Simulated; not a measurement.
# PdCoO2, PBE: a self-consistent calculation at fixed positions

Program: an electronic-structure code (development build), plane waves with its own PAW datasets. The cell matches entry 4515175 of the Crystallography Open Database, at 0.977 times its volume per atom.

## Input

Lengths are in Å, energies in eV and positions fractional. Keys for the starting density, mixing and convergence are left out.

```yaml
crystal:
  lattice:
    - [1.411468, 2.444733, 0.0]
    - [-1.411468, 2.444733, 0.0]
    - [0.0, -1.629822, 5.91378]
  atoms:
    - { symbol: Pd, position: [0.0, 0.0, 0.0] }
    - { symbol: Co, position: [0.5, 0.5, 0.5] }
    - { symbol: O, position: [0.11215, 0.11215, 0.33645] }
    - { symbol: O, position: [0.88785, 0.88785, 0.66355] }
kpoints:
  mp_grid: { grid: [7, 7, 3], shift: [0.0, 0.0, 0.0] }
magnetization:
  spin_polarized: false
scf:
  occupations: { method: fermi_dirac }
  lower_state_search: "off"
hamiltonian:
  pseudopotentials: { kind: paw }
  xc: pbe
basis:
  ecutwfc: 420
```

## Result

- Free energy: -13232.2702 eV per cell, -3308.0676 eV per atom (its zero depends on the PAW datasets)
- Energy extrapolated to zero smearing: -13232.2454 eV per cell
- Valence electrons: 47
- k-points at the start of the run: 44
- Spin: not polarised

Electrons near each atom are the smooth valence density's integral over a sphere (radii in Å: Pd 1.40, Co 1.39, O 0.95). The spheres may overlap, only waves up to 11 Å⁻¹ are summed, and the values aren't ionic charges.

| Atom | Electrons |
|---|---|
| Pd 1 | 17.48 |
| Co 2 | 18.10 |
| O 3 | 5.75 |
| O 4 | 5.75 |

Long-wave Fourier components of the smooth valence density, as its integral over the cell times exp(-iG·r), in electrons:

| h k l | d, Å | Re | Im |
|---|---|---|---|
| 0 0 1 | 5.914 | -5.30 | 0.00 |
| 0 0 2 | 2.957 | 19.9 | 0.00 |
| 0 1 0 | 2.422 | 4.03 | 0.00 |
| 1 0 0 | 2.422 | 4.03 | 0.00 |
| 1 1 -1 | 2.422 | 4.03 | 0.00 |
| 0 1 -1 | 2.357 | 21.2 | 0.00 |
| 1 0 -1 | 2.357 | 21.2 | 0.00 |
| 1 1 0 | 2.357 | 21.2 | 0.00 |
| 0 1 1 | 2.141 | 12.1 | 0.00 |
| 1 0 1 | 2.141 | 12.1 | 0.00 |
| 1 1 -2 | 2.141 | 12.1 | 0.00 |
| 0 1 -2 | 2.013 | -7.72 | 0.00 |
| 1 0 -2 | 2.013 | -7.72 | 0.00 |
| 1 1 1 | 2.013 | -7.72 | 0.00 |

This state isn't known to be the ground state.
